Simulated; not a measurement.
# N4Be4Ca2, PBE: a self-consistent calculation at fixed positions

Program: an electronic-structure code (development build), plane waves with its own PAW datasets. The cell matches entry 1535033 of the Crystallography Open Database, at 1.037 times its volume per atom.

## Input

Lengths are in Å, energies in eV and positions fractional. Keys for the starting density, mixing and convergence are left out.

```yaml
crystal:
  lattice:
    - [-2.814412, 2.814412, 3.48149]
    - [2.814412, -2.814412, 3.48149]
    - [2.814412, 2.814412, -3.48149]
  atoms:
    - { symbol: "N", position: [0.3312, 0.8312, 0.1624] }
    - { symbol: "N", position: [0.8312, 0.6688, 0.5] }
    - { symbol: "N", position: [0.6688, 0.1688, 0.8376] }
    - { symbol: "N", position: [0.1688, 0.3312, 0.5] }
    - { symbol: Be, position: [0.8794, 0.3794, 0.2588] }
    - { symbol: Be, position: [0.3794, 0.1206, 0.5] }
    - { symbol: Be, position: [0.1206, 0.6206, 0.7412] }
    - { symbol: Be, position: [0.6206, 0.8794, 0.5] }
    - { symbol: Ca, position: [0.25, 0.25, 0.0] }
    - { symbol: Ca, position: [0.75, 0.75, 0.0] }
kpoints:
  mp_grid: { grid: [4, 4, 5], shift: [0.5, 0.5, 0.5] }
magnetization:
  spin_polarized: false
scf:
  occupations: { method: fermi_dirac }
  lower_state_search: "off"
hamiltonian:
  pseudopotentials: { kind: paw }
  xc: pbe
total_charge: 2
basis:
  ecutwfc: 420
```

## Result

- Free energy: -5564.2061 eV per cell, -556.4206 eV per atom (its zero depends on the PAW datasets)
- Energy extrapolated to zero smearing: -5564.0826 eV per cell
- Valence electrons: 46
- k-points at the start of the run: 26
- Spin: not polarised

Electrons near each atom are the smooth valence density's integral over a sphere (radii in Å: N 1.02, Be 1.31, Ca 1.40). The spheres may overlap, only waves up to 11 Å⁻¹ are summed, and the values aren't ionic charges.

| Atom | Electrons |
|---|---|
| N 1 | 4.88 |
| N 2 | 4.88 |
| N 3 | 4.88 |
| N 4 | 4.88 |
| Be 5 | 3.57 |
| Be 6 | 3.57 |
| Be 7 | 3.57 |
| Be 8 | 3.57 |
| Ca 9 | 8.36 |
| Ca 10 | 8.36 |

Long-wave Fourier components of the smooth valence density, as its integral over the cell times exp(-iG·r), in electrons:

| h k l | d, Å | Re | Im |
|---|---|---|---|
| 0 0 1 | 3.980 | 7.83 | 0.00 |
| 1 -1 0 | 3.980 | 7.83 | 0.00 |
| 1 1 -1 | 3.482 | 6.05 | 0.00 |
| 1 -1 1 | 2.814 | 3.95 | 0.00 |
| 1 -1 -1 | 2.814 | 3.95 | 0.00 |
| 0 2 -1 | 2.620 | -13.7 | 0.00 |
| 1 1 0 | 2.620 | -13.7 | 0.00 |
| 1 1 -2 | 2.620 | -13.7 | 0.00 |
| 2 0 -1 | 2.620 | -13.7 | 0.00 |
| 0 1 1 | 2.367 | 7.34 | 0.00 |
| 0 1 -2 | 2.367 | -7.34 | 0.00 |
| 1 0 1 | 2.367 | -7.34 | 0.00 |
| 1 -2 1 | 2.367 | 7.34 | 0.00 |
| 1 0 -2 | 2.367 | 7.34 | 0.00 |

This state isn't known to be the ground state.
